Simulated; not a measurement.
# Ag2Si2LaF8C2, r2SCAN: a self-consistent calculation at fixed positions

Program: an electronic-structure code (development build), plane waves with its own PAW datasets. The cell is a stack of two films. It was generated, and needn't be a real material.

## Input

Lengths are in Å, energies in eV and positions fractional. Keys for the starting density, mixing and convergence are left out.

```yaml
crystal:
  lattice:
    - [4.330166, 0.067396, 0.116032]
    - [-2.087208, 4.902318, -0.062364]
    - [0.308514, -0.010003, 11.166457]
  atoms:
    - { symbol: Ag, position: [0.734261, 0.271953, 0.052905] }
    - { symbol: Ag, position: [0.290537, 0.418466, 0.24694] }
    - { symbol: Si, position: [0.903328, 0.638571, 0.189415] }
    - { symbol: Si, position: [0.132221, 0.060207, 0.100165] }
    - { symbol: La, position: [0.590921, 0.96686, 0.349057] }
    - { symbol: F, position: [0.058269, 0.679619, 0.765604] }
    - { symbol: F, position: [0.974049, 0.555191, 0.916628] }
    - { symbol: F, position: [0.716956, 0.047674, 0.65537] }
    - { symbol: F, position: [0.78906, 0.179168, 0.493495] }
    - { symbol: C, position: [0.943986, 0.094868, 0.564391] }
    - { symbol: C, position: [0.815795, 0.622384, 0.850801] }
    - { symbol: F, position: [0.244167, 0.365837, 0.595649] }
    - { symbol: F, position: [0.997748, 0.840172, 0.55292] }
    - { symbol: F, position: [0.52459, 0.364432, 0.832773] }
    - { symbol: F, position: [0.789066, 0.868748, 0.870233] }
kpoints:
  mp_grid: { grid: [5, 4, 2], shift: [0.5, 0.5, 0.5] }
magnetization:
  spin_polarized: false
scf:
  occupations: { method: fermi_dirac }
  lower_state_search: "off"
hamiltonian:
  pseudopotentials: { kind: paw }
  xc: r2scan
basis:
  ecutwfc: 500
```

## Result

- Free energy: -29718.3259 eV per cell, -1981.2217 eV per atom (its zero depends on the PAW datasets)
- Energy extrapolated to zero smearing: -29718.2548 eV per cell
- Valence electrons: 121
- k-points at the start of the run: 20
- Spin: not polarised

Electrons near each atom are the smooth valence density's integral over a sphere (radii in Å: Ag 1.40, Si 1.40, La 1.40, F 0.96, C 1.06). The spheres may overlap, only waves up to 11 Å⁻¹ are summed, and the values aren't ionic charges.

| Atom | Electrons |
|---|---|
| Ag 1 | 18.36 |
| Ag 2 | 18.36 |
| Si 3 | 3.55 |
| Si 4 | 3.48 |
| La 5 | 8.39 |
| F 6 | 6.94 |
| F 7 | 7.17 |
| F 8 | 6.90 |
| F 9 | 7.12 |
| C 10 | 5.59 |
| C 11 | 6.43 |
| F 12 | 6.68 |
| F 13 | 6.75 |
| F 14 | 6.73 |
| F 15 | 6.82 |

Long-wave Fourier components of the smooth valence density, as its integral over the cell times exp(-iG·r), in electrons:

| h k l | d, Å | Re | Im |
|---|---|---|---|
| 0 0 1 | 11.154 | 6.92 | -0.93 |
| 0 0 2 | 5.577 | -1.71 | -4.21 |
| 0 1 0 | 4.934 | -8.90 | -20.2 |
| 0 1 -1 | 4.518 | -3.02 | -10.3 |
| 0 1 1 | 4.507 | -33.1 | 1.68 |
| 1 0 0 | 4.007 | 9.68 | 17.5 |
| 1 -1 0 | 3.915 | -5.10 | 7.06 |
| 1 0 1 | 3.831 | -15.0 | 25.4 |
| 1 -1 1 | 3.754 | 3.60 | -19.2 |
| 0 0 3 | 3.718 | -6.74 | 17.9 |
| 1 0 -1 | 3.713 | 11.4 | -0.36 |
| 0 1 -2 | 3.701 | 33.1 | -6.67 |
| 0 1 2 | 3.690 | -2.37 | -16.7 |
| 1 -1 -1 | 3.637 | -24.7 | -16.9 |

This state isn't known to be the ground state.
